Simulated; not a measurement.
# H4F4Sb4Br4, r2SCAN: a self-consistent calculation at fixed positions

Program: an electronic-structure code (development build), plane waves with its own PAW datasets. The cell is a known structure type with other elements put in, at an estimated volume. It was generated, and needn't be a real material.

## Input

Lengths are in Å, energies in eV and positions fractional. Keys for the starting density, mixing and convergence are left out.

```yaml
crystal:
  lattice:
    - [7.406463, 0.0, 0.0]
    - [0.0, 4.09683, 0.0]
    - [0.0, 0.0, 10.042545]
  atoms:
    - { symbol: H, position: [0.2985, 0.25, 0.3863] }
    - { symbol: H, position: [0.2015, 0.75, 0.8863] }
    - { symbol: H, position: [0.7985, 0.25, 0.1137] }
    - { symbol: H, position: [0.7015, 0.75, 0.6137] }
    - { symbol: F, position: [0.379, 0.25, 0.4617] }
    - { symbol: F, position: [0.121, 0.75, 0.9617] }
    - { symbol: F, position: [0.879, 0.25, 0.0383] }
    - { symbol: F, position: [0.621, 0.75, 0.5383] }
    - { symbol: Sb, position: [0.1941, 0.25, 0.0832] }
    - { symbol: Sb, position: [0.3059, 0.75, 0.5832] }
    - { symbol: Sb, position: [0.6941, 0.25, 0.4168] }
    - { symbol: Sb, position: [0.8059, 0.75, 0.9168] }
    - { symbol: Br, position: [0.0536, 0.75, 0.32] }
    - { symbol: Br, position: [0.4464, 0.25, 0.82] }
    - { symbol: Br, position: [0.5536, 0.75, 0.18] }
    - { symbol: Br, position: [0.9464, 0.25, 0.68] }
kpoints:
  mp_grid: { grid: [3, 5, 2], shift: [0.5, 0.0, 0.5] }
magnetization:
  spin_polarized: false
scf:
  occupations: { method: fermi_dirac, width: 0.0459 }
  lower_state_search: "off"
hamiltonian:
  pseudopotentials: { kind: paw }
  xc: r2scan
basis:
  ecutwfc: 500
```

## Result

- Free energy: -40460.5531 eV per cell, -2528.7846 eV per atom (its zero depends on the PAW datasets)
- Energy extrapolated to zero smearing: -40460.5303 eV per cell
- Valence electrons: 120
- k-points at the start of the run: 6
- Spin: not polarised

Electrons near each atom are the smooth valence density's integral over a sphere (radii in Å: H 0.66, F 0.96, Sb 1.40, Br 1.40). The spheres may overlap, only waves up to 11 Å⁻¹ are summed, and the values aren't ionic charges.

| Atom | Electrons |
|---|---|
| H 1 | 1.00 |
| H 2 | 1.00 |
| H 3 | 1.00 |
| H 4 | 1.00 |
| F 5 | 6.86 |
| F 6 | 6.86 |
| F 7 | 6.86 |
| F 8 | 6.86 |
| Sb 9 | 12.82 |
| Sb 10 | 12.82 |
| Sb 11 | 12.82 |
| Sb 12 | 12.82 |
| Br 13 | 5.99 |
| Br 14 | 5.99 |
| Br 15 | 5.99 |
| Br 16 | 5.99 |

Long-wave Fourier components of the smooth valence density, as its integral over the cell times exp(-iG·r), in electrons:

| h k l | d, Å | Re | Im |
|---|---|---|---|
| 1 0 1 | 5.961 | 24.9 | 0.00 |
| 1 0 -1 | 5.961 | 24.9 | 0.00 |
| 0 0 2 | 5.021 | 33.5 | 0.00 |
| 1 0 2 | 4.156 | -20.9 | 0.00 |
| 1 0 -2 | 4.156 | 20.9 | 0.00 |
| 0 1 1 | 3.793 | -13.2 | 0.00 |
| 0 1 -1 | 3.793 | 13.2 | 0.00 |
| 2 0 0 | 3.703 | -19.7 | 0.00 |
| 2 0 1 | 3.474 | -14.6 | 0.00 |
| 2 0 -1 | 3.474 | 14.6 | 0.00 |
| 1 1 1 | 3.376 | -16.7 | 0.00 |
| 1 1 -1 | 3.376 | -16.7 | 0.00 |
| 1 -1 1 | 3.376 | 16.7 | 0.00 |
| 1 -1 -1 | 3.376 | 16.7 | 0.00 |

This state isn't known to be the ground state.
